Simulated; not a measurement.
# Sb4YClPb2, PBE: a self-consistent calculation at fixed positions

Program: an electronic-structure code (development build), plane waves with its own PAW datasets. The cell is a known structure type with other elements put in, at an estimated volume. It was generated, and needn't be a real material.

## Input

Lengths are in Å, energies in eV and positions fractional. Keys for the starting density, mixing and convergence are left out.

```yaml
crystal:
  lattice:
    - [4.415853, 0.0, 0.0]
    - [0.0, 4.415853, 0.0]
    - [0.0, 0.0, 10.192725]
  atoms:
    - { symbol: Sb, position: [0.5, 0.0, 0.846] }
    - { symbol: Sb, position: [0.0, 0.5, 0.846] }
    - { symbol: Sb, position: [0.5, 0.0, 0.154] }
    - { symbol: Sb, position: [0.0, 0.5, 0.154] }
    - { symbol: "Y", position: [0.0, 0.0, 0.0] }
    - { symbol: Cl, position: [0.0, 0.0, 0.5] }
    - { symbol: Pb, position: [0.5, 0.5, 0.7193] }
    - { symbol: Pb, position: [0.5, 0.5, 0.2807] }
kpoints:
  mp_grid: { grid: [4, 4, 2], shift: [0.5, 0.5, 0.5] }
magnetization:
  spin_polarized: false
scf:
  occupations: { method: fermi_dirac, width: 0.0103 }
  lower_state_search: "off"
hamiltonian:
  pseudopotentials: { kind: paw }
  xc: pbe
basis:
  ecutwfc: 420
```

## Result

- Free energy: -54667.8951 eV per cell, -6833.4869 eV per atom (its zero depends on the PAW datasets)
- Energy extrapolated to zero smearing: -54667.8915 eV per cell
- Valence electrons: 106
- k-points at the start of the run: 3
- Spin: not polarised

Electrons near each atom are the smooth valence density's integral over a sphere (radii in Å: Sb 1.40, Y 1.40, Cl 1.28, Pb 1.40). The spheres may overlap, only waves up to 11 Å⁻¹ are summed, and the values aren't ionic charges.

| Atom | Electrons |
|---|---|
| Sb 1 | 13.64 |
| Sb 2 | 13.64 |
| Sb 3 | 13.64 |
| Sb 4 | 13.64 |
| Y 5 | 9.77 |
| Cl 6 | 6.11 |
| Pb 7 | 12.48 |
| Pb 8 | 12.48 |

Long-wave Fourier components of the smooth valence density, as its integral over the cell times exp(-iG·r), in electrons:

| h k l | d, Å | Re | Im |
|---|---|---|---|
| 0 0 1 | 10.193 | 30.6 | 0.00 |
| 0 0 2 | 5.096 | -23.4 | 0.00 |
| 0 1 0 | 4.416 | -7.27 | 0.00 |
| 1 0 0 | 4.416 | -7.27 | 0.00 |
| 0 1 1 | 4.052 | 5.89 | 0.00 |
| 0 1 -1 | 4.052 | 5.89 | 0.00 |
| 1 0 1 | 4.052 | 5.89 | 0.00 |
| 1 0 -1 | 4.052 | 5.89 | 0.00 |
| 0 0 3 | 3.398 | -27.0 | 0.00 |
| 0 1 2 | 3.337 | 25.5 | 0.00 |
| 0 1 -2 | 3.337 | 25.5 | 0.00 |
| 1 0 2 | 3.337 | 25.5 | 0.00 |
| 1 0 -2 | 3.337 | 25.5 | 0.00 |
| 1 1 0 | 3.123 | -12.0 | 0.00 |

This state isn't known to be the ground state.
